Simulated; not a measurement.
# Sc6Ag6Sn6, PBE: a self-consistent calculation at fixed positions

Program: an electronic-structure code (development build), plane waves with its own PAW datasets. The cell is a slab in vacuum. It was generated, and needn't be a real material.

## Input

Lengths are in Å, energies in eV and positions fractional. Keys for the starting density, mixing and convergence are left out.

```yaml
crystal:
  lattice:
    - [8.401427, 0.0, 0.0]
    - [3.033801, 6.465529, 0.0]
    - [0.0, 0.0, 18.751543]
  atoms:
    - { symbol: Sc, position: [0.327434, 0.645659, 0.064671] }
    - { symbol: Sc, position: [0.991229, 0.778289, 0.262466] }
    - { symbol: Sc, position: [0.690621, 0.600521, 0.171427] }
    - { symbol: Sc, position: [0.344404, 0.766167, 0.363417] }
    - { symbol: Sc, position: [0.378266, 0.092656, 0.091546] }
    - { symbol: Sc, position: [0.088202, 0.254565, 0.274999] }
    - { symbol: Ag, position: [0.681326, 0.286878, 0.029322] }
    - { symbol: Ag, position: [0.377466, 0.42065, 0.225444] }
    - { symbol: Ag, position: [0.859758, 0.806418, 0.081347] }
    - { symbol: Ag, position: [0.54242, 0.955009, 0.26737] }
    - { symbol: Ag, position: [0.02772, 0.11951, 0.123536] }
    - { symbol: Ag, position: [0.689378, 0.279978, 0.309331] }
    - { symbol: Sn, position: [0.625776, 0.686986, 0.016819] }
    - { symbol: Sn, position: [0.327449, 0.837918, 0.210272] }
    - { symbol: Sn, position: [0.087972, 0.444994, 0.139183] }
    - { symbol: Sn, position: [0.730213, 0.640569, 0.335051] }
    - { symbol: Sn, position: [0.711493, 0.155085, 0.167142] }
    - { symbol: Sn, position: [0.345152, 0.320572, 0.361271] }
kpoints:
  mp_grid: { grid: [3, 3, 1], shift: [0.5, 0.0, 0.0] }
magnetization:
  spin_polarized: false
scf:
  occupations: { method: fermi_dirac }
  lower_state_search: "off"
hamiltonian:
  pseudopotentials: { kind: paw }
  xc: pbe
basis:
  ecutwfc: 420
```

## Result

- Free energy: -94502.1353 eV per cell, -5250.1186 eV per atom (its zero depends on the PAW datasets)
- Energy extrapolated to zero smearing: -94501.9182 eV per cell
- Valence electrons: 264
- k-points at the start of the run: 5
- Spin: not polarised

Electrons near each atom are the smooth valence density's integral over a sphere (radii in Å: Sc 1.40, Ag 1.40, Sn 1.40). The spheres may overlap, only waves up to 11 Å⁻¹ are summed, and the values aren't ionic charges.

| Atom | Electrons |
|---|---|
| Sc 1 | 9.35 |
| Sc 2 | 9.30 |
| Sc 3 | 9.46 |
| Sc 4 | 9.33 |
| Sc 5 | 9.39 |
| Sc 6 | 9.40 |
| Ag 7 | 18.01 |
| Ag 8 | 18.15 |
| Ag 9 | 18.08 |
| Ag 10 | 18.28 |
| Ag 11 | 18.15 |
| Ag 12 | 18.03 |
| Sn 13 | 12.33 |
| Sn 14 | 12.51 |
| Sn 15 | 12.48 |
| Sn 16 | 12.37 |
| Sn 17 | 12.35 |
| Sn 18 | 12.24 |

Long-wave Fourier components of the smooth valence density, as its integral over the cell times exp(-iG·r), in electrons:

| h k l | d, Å | Re | Im |
|---|---|---|---|
| 0 0 1 | 18.752 | 73.6 | -189 |
| 0 0 2 | 9.376 | -53.6 | -48.6 |
| 1 0 0 | 7.606 | -33.5 | 22.1 |
| 1 0 1 | 7.048 | 11.2 | 43.8 |
| 1 0 -1 | 7.048 | 3.44 | 0.09 |
| 0 1 0 | 6.465 | -6.46 | -9.93 |
| 1 1 0 | 6.464 | 7.08 | 1.58 |
| 0 0 3 | 6.250 | 26.5 | -11.5 |
| 0 1 1 | 6.112 | -6.65 | 2.94 |
| 0 1 -1 | 6.112 | 16.1 | 0.96 |
| 1 1 1 | 6.111 | 14.9 | -1.46 |
| 1 1 -1 | 6.111 | 5.24 | -2.96 |
| 1 0 2 | 5.907 | 12.8 | -9.82 |
| 1 0 -2 | 5.907 | 7.51 | 45.6 |

This state isn't known to be the ground state.
